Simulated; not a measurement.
# Pt2F8, PBE: a self-consistent calculation at fixed positions

Program: an electronic-structure code (development build), plane waves with its own PAW datasets. The cell is strained, with displaced atoms. It was generated, and needn't be a real material.

## Input

Lengths are in Å, energies in eV and positions fractional. Keys for the starting density, mixing and convergence are left out.

```yaml
crystal:
  lattice:
    - [-0.044955, 4.803971, 2.956249]
    - [0.035941, -4.630986, 2.675087]
    - [4.708799, -0.128274, -2.823235]
  atoms:
    - { symbol: Pt, position: [0.002301, 0.009927, 0.998913] }
    - { symbol: Pt, position: [0.750488, 0.253936, 0.494859] }
    - { symbol: F, position: [0.287115, 0.00972, 0.322087] }
    - { symbol: F, position: [0.682193, 0.958536, 0.691168] }
    - { symbol: F, position: [0.70062, 0.935609, 0.182179] }
    - { symbol: F, position: [0.756288, 0.524994, 0.795367] }
    - { symbol: F, position: [0.784035, 0.493054, 0.353453] }
    - { symbol: F, position: [0.180547, 0.453582, 0.675033] }
    - { symbol: F, position: [0.212386, 0.433911, 0.20246] }
    - { symbol: F, position: [0.231363, 0.031302, 0.810066] }
kpoints:
  mp_grid: { grid: [4, 4, 4], shift: [0.5, 0.5, 0.5] }
magnetization:
  spin_polarized: false
scf:
  occupations: { method: fermi_dirac }
  lower_state_search: "off"
hamiltonian:
  pseudopotentials: { kind: paw }
  xc: pbe
basis:
  ecutwfc: 420
```

## Result

- Free energy: -31500.9413 eV per cell, -3150.0941 eV per atom (its zero depends on the PAW datasets)
- Energy extrapolated to zero smearing: -31500.9404 eV per cell
- Valence electrons: 92
- k-points at the start of the run: 32
- Spin: not polarised

Electrons near each atom are the smooth valence density's integral over a sphere (radii in Å: Pt 1.40, F 0.96). The spheres may overlap, only waves up to 11 Å⁻¹ are summed, and the values aren't ionic charges.

| Atom | Electrons |
|---|---|
| Pt 1 | 17.58 |
| Pt 2 | 18.42 |
| F 3 | 6.69 |
| F 4 | 6.74 |
| F 5 | 6.69 |
| F 6 | 6.74 |
| F 7 | 7.05 |
| F 8 | 6.67 |
| F 9 | 6.74 |
| F 10 | 6.69 |

Long-wave Fourier components of the smooth valence density, as the integral over the cell of the density times exp(-iG·r), in electrons:

| h k l | d, Å | Re | Im |
|---|---|---|---|
| 1 -1 0 | 4.710 | -0.23 | 0.80 |
| 0 0 1 | 4.704 | -3.14 | 0.64 |
| 1 0 -1 | 4.410 | 14.0 | -15.7 |
| 1 0 0 | 4.369 | 14.1 | 13.1 |
| 0 1 0 | 4.219 | 12.8 | -15.3 |
| 0 1 -1 | 4.197 | 17.2 | 13.2 |
| 1 -1 -1 | 3.358 | 25.1 | 0.70 |
| 1 -1 1 | 3.300 | 27.4 | 4.04 |
| 1 1 -1 | 2.812 | -0.31 | 0.65 |
| 2 -1 -1 | 2.709 | 6.83 | 8.46 |
| 2 -1 0 | 2.685 | 10.2 | -12.1 |
| 1 0 -2 | 2.664 | 10.2 | 9.67 |
| 1 0 1 | 2.638 | 8.10 | -8.58 |
| 0 1 1 | 2.617 | 11.1 | 9.10 |

This state isn't known to be the ground state.
